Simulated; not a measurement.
# Cl6K2Ti, PBE: a self-consistent calculation at fixed positions

Program: an electronic-structure code (development build), plane waves with its own PAW datasets. The cell is strained, with displaced atoms. It was generated, and needn't be a real material.

## Input

Lengths are in Å, energies in eV and positions fractional. Keys for the starting density, mixing and convergence are left out.

```yaml
crystal:
  lattice:
    - [0.051608, 4.964029, 5.02605]
    - [4.984841, 0.005345, 5.072313]
    - [4.979779, 5.005231, 0.010407]
  atoms:
    - { symbol: Cl, position: [0.753324, 0.25818, 0.229939] }
    - { symbol: Cl, position: [0.238235, 0.76213, 0.240619] }
    - { symbol: Cl, position: [0.229461, 0.758061, 0.770108] }
    - { symbol: Cl, position: [0.76769, 0.231947, 0.755953] }
    - { symbol: Cl, position: [0.242293, 0.244436, 0.755474] }
    - { symbol: Cl, position: [0.769819, 0.743789, 0.246848] }
    - { symbol: K, position: [0.259377, 0.243606, 0.265565] }
    - { symbol: K, position: [0.732054, 0.764649, 0.751076] }
    - { symbol: Ti, position: [0.000189, 0.013277, 0.993929] }
kpoints:
  mp_grid: { grid: [3, 3, 3], shift: [0.5, 0.0, 0.0] }
magnetization:
  spin_polarized: false
scf:
  occupations: { method: fermi_dirac }
  lower_state_search: "off"
hamiltonian:
  pseudopotentials: { kind: paw }
  xc: pbe
basis:
  ecutwfc: 420
```

## Result

- Free energy: -12068.2394 eV per cell, -1340.9155 eV per atom (its zero depends on the PAW datasets)
- Energy extrapolated to zero smearing: -12068.2393 eV per cell
- Valence electrons: 72
- k-points at the start of the run: 14
- Spin: not polarised

Electrons near each atom are the smooth valence density's integral over a sphere (radii in Å: Cl 1.28, K 1.40, Ti 1.40). The spheres may overlap, only waves up to 11 Å⁻¹ are summed, and the values aren't ionic charges.

| Atom | Electrons |
|---|---|
| Cl 1 | 6.20 |
| Cl 2 | 6.20 |
| Cl 3 | 6.21 |
| Cl 4 | 6.22 |
| Cl 5 | 6.21 |
| Cl 6 | 6.19 |
| K 7 | 7.78 |
| K 8 | 7.78 |
| Ti 9 | 10.85 |

Long-wave Fourier components of the smooth valence density, as its integral over the cell times exp(-iG·r), in electrons:

| h k l | d, Å | Re | Im |
|---|---|---|---|
| 1 1 1 | 5.792 | 12.8 | -0.47 |
| 0 1 0 | 5.783 | 12.0 | -0.75 |
| 0 0 1 | 5.776 | 11.7 | 0.36 |
| 1 0 0 | 5.713 | 11.7 | -0.05 |
| 1 1 0 | 5.044 | 6.69 | -0.79 |
| 1 0 1 | 4.982 | 6.89 | 0.88 |
| 0 1 1 | 4.956 | 6.81 | 1.86 |
| 0 1 -1 | 3.557 | 10.7 | -1.57 |
| 1 2 1 | 3.555 | 10.7 | -1.53 |
| 2 1 1 | 3.531 | 10.8 | 0.29 |
| 1 1 2 | 3.530 | 10.8 | -1.59 |
| 1 0 -1 | 3.515 | 11.0 | 0.14 |
| 1 -1 0 | 3.497 | 10.8 | 0.04 |
| 1 2 0 | 3.046 | 6.18 | -1.21 |

This state isn't known to be the ground state.
